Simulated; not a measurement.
# Rb4Ti2Cl4Br4, PBE: a self-consistent calculation at fixed positions

Program: an electronic-structure code (development build), plane waves with its own PAW datasets. The cell is a known structure type with other elements put in, at an estimated volume. It was generated, and needn't be a real material.

## Input

Lengths are in Å, energies in eV and positions fractional. Keys for the starting density, mixing and convergence are left out.

```yaml
crystal:
  lattice:
    - [0.0, 7.19051, 0.0]
    - [8.068224, -3.595255, 0.0]
    - [0.0, 0.0, -7.208382]
  atoms:
    - { symbol: Rb, position: [0.3672, 0.7344, 0.0] }
    - { symbol: Rb, position: [0.1328, 0.2656, 0.5] }
    - { symbol: Rb, position: [0.6328, 0.2656, 0.0] }
    - { symbol: Rb, position: [0.8672, 0.7344, 0.5] }
    - { symbol: Ti, position: [0.0, 0.0, 0.0], spin: 1.0 }
    - { symbol: Ti, position: [0.5, 0.0, 0.5], spin: 1.0 }
    - { symbol: Cl, position: [0.221, 0.0, 0.779] }
    - { symbol: Cl, position: [0.279, 0.0, 0.279] }
    - { symbol: Cl, position: [0.779, 0.0, 0.221] }
    - { symbol: Cl, position: [0.721, 0.0, 0.721] }
    - { symbol: Br, position: [0.1555, 0.311, 0.0] }
    - { symbol: Br, position: [0.3445, 0.689, 0.5] }
    - { symbol: Br, position: [0.8445, 0.689, 0.0] }
    - { symbol: Br, position: [0.6555, 0.311, 0.5] }
kpoints:
  mp_grid: { grid: [3, 3, 3], shift: [0.0, 0.0, 0.5] }
magnetization:
  spin_polarized: true
scf:
  occupations: { method: fermi_dirac, width: 0.0163 }
hamiltonian:
  pseudopotentials: { kind: paw }
  xc: pbe
basis:
  ecutwfc: 420
```

## Result

- Free energy: -33540.0211 eV per cell, -2395.7158 eV per atom (its zero depends on the PAW datasets)
- Energy extrapolated to zero smearing: -33540.0156 eV per cell
- Valence electrons: 116
- k-points at the start of the run: 14 (the crystal's symmetry wasn't imposed)
- Spin: collinear
- Total spin moment of the cell: about 4.0 μB

Electrons near each atom are the smooth valence density's integral over a sphere (radii in Å: Rb 1.40, Ti 1.40, Cl 1.28, Br 1.40). The spheres may overlap, only waves up to 11 Å⁻¹ are summed, and the values aren't ionic charges. The spin moments are the program's own, from other spheres that don't overlap.

| Atom | Electrons | Spin moment, μB |
|---|---|---|
| Rb 1 | 7.46 | 0.00 |
| Rb 2 | 7.46 | 0.00 |
| Rb 3 | 7.46 | 0.00 |
| Rb 4 | 7.46 | 0.00 |
| Ti 5 | 11.14 | 1.28 |
| Ti 6 | 11.14 | 1.28 |
| Cl 7 | 6.34 | 0.01 |
| Cl 8 | 6.34 | 0.01 |
| Cl 9 | 6.34 | 0.01 |
| Cl 10 | 6.34 | 0.01 |
| Br 11 | 6.16 | 0.01 |
| Br 12 | 6.16 | 0.01 |
| Br 13 | 6.16 | 0.01 |
| Br 14 | 6.16 | 0.01 |

Long-wave Fourier components of the smooth valence density, as its integral over the cell times exp(-iG·r), in electrons:

| h k l | d, Å | Re | Im |
|---|---|---|---|
| 0 1 0 | 8.068 | 35.2 | 0.00 |
| 1 0 1 | 4.855 | 14.2 | 0.00 |
| 1 0 -1 | 4.855 | 14.2 | 0.00 |
| 1 -1 1 | 4.855 | 14.2 | 0.00 |
| 1 -1 -1 | 4.855 | 14.2 | 0.00 |
| 0 2 0 | 4.034 | 2.18 | 0.00 |
| 1 1 1 | 3.697 | 18.6 | 0.00 |
| 1 1 -1 | 3.697 | 18.6 | 0.00 |
| 1 -2 1 | 3.697 | 18.6 | 0.00 |
| 1 -2 -1 | 3.697 | 18.6 | 0.00 |
| 0 0 2 | 3.604 | 36.0 | 0.00 |
| 2 -1 0 | 3.595 | 35.9 | 0.00 |
| 0 1 2 | 3.291 | -6.09 | 0.00 |
| 0 1 -2 | 3.291 | -6.09 | 0.00 |

This state isn't known to be the ground state.
